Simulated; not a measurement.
# Tm4InGe4Ni2, PBE: a self-consistent calculation at fixed positions

Program: an electronic-structure code (development build), plane waves with its own PAW datasets. The cell is strained, with displaced atoms. It was generated, and needn't be a real material.

## Input

Lengths are in Å, energies in eV and positions fractional. Keys for the starting density, mixing and convergence are left out.

```yaml
crystal:
  lattice:
    - [-0.022043, 4.149826, 0.007937]
    - [7.679935, -2.115183, -0.047884]
    - [2.258221, -0.024179, -6.57332]
  atoms:
    - { symbol: Tm, position: [0.380401, 0.796296, 0.442014] }
    - { symbol: Tm, position: [0.579329, 0.167501, 0.609361] }
    - { symbol: Tm, position: [0.389884, 0.708372, 0.921143] }
    - { symbol: Tm, position: [0.65517, 0.295336, 0.081769] }
    - { symbol: In, position: [0.943479, 0.00548, 0.993361] }
    - { symbol: Ge, position: [0.18228, 0.407106, 0.741857] }
    - { symbol: Ge, position: [0.817591, 0.613533, 0.252915] }
    - { symbol: Ge, position: [0.123669, 0.127894, 0.374693] }
    - { symbol: Ge, position: [0.853737, 0.850546, 0.669373] }
    - { symbol: Ni, position: [0.250203, 0.43641, 0.355851] }
    - { symbol: Ni, position: [0.7748, 0.545628, 0.626106] }
kpoints:
  mp_grid: { grid: [5, 3, 3], shift: [0.0, 0.5, 0.0] }
magnetization:
  spin_polarized: false
scf:
  occupations: { method: fermi_dirac }
  lower_state_search: "off"
hamiltonian:
  pseudopotentials: { kind: paw }
  xc: pbe
basis:
  ecutwfc: 420
```

## Result

- Free energy: -86107.6671 eV per cell, -7827.9697 eV per atom (its zero depends on the PAW datasets)
- Energy extrapolated to zero smearing: -86106.9217 eV per cell
- Valence electrons: 197
- k-points at the start of the run: 23
- Spin: not polarised

Electrons near each atom are the smooth valence density's integral over a sphere (radii in Å: Tm 1.40, In 1.40, Ge 1.40, Ni 1.38). The spheres may overlap, only waves up to 11 Å⁻¹ are summed, and the values aren't ionic charges.

| Atom | Electrons |
|---|---|
| Tm 1 | 21.07 |
| Tm 2 | 21.06 |
| Tm 3 | 21.12 |
| Tm 4 | 20.95 |
| In 5 | 11.54 |
| Ge 6 | 13.21 |
| Ge 7 | 13.16 |
| Ge 8 | 13.33 |
| Ge 9 | 13.48 |
| Ni 10 | 17.78 |
| Ni 11 | 17.89 |

Long-wave Fourier components of the smooth valence density, as its integral over the cell times exp(-iG·r), in electrons:

| h k l | d, Å | Re | Im |
|---|---|---|---|
| 0 1 0 | 7.238 | -19.3 | 2.31 |
| 0 0 1 | 6.560 | -26.2 | 6.79 |
| 0 1 1 | 5.933 | -9.69 | 2.86 |
| 0 1 -1 | 4.217 | 8.60 | -6.71 |
| 1 -1 0 | 3.998 | -6.39 | 5.01 |
| 1 0 0 | 3.980 | -18.4 | 3.86 |
| 0 2 1 | 3.733 | -11.7 | 4.80 |
| 0 2 0 | 3.619 | -19.6 | -4.01 |
| 1 -1 -1 | 3.568 | 4.35 | 10.3 |
| 1 0 1 | 3.542 | -11.4 | 6.30 |
| 0 1 2 | 3.446 | -3.92 | 4.95 |
| 0 0 2 | 3.280 | 12.0 | -4.41 |
| 1 -1 1 | 3.279 | -4.70 | 1.29 |
| 1 0 -1 | 3.278 | 13.3 | 14.6 |

This state isn't known to be the ground state.
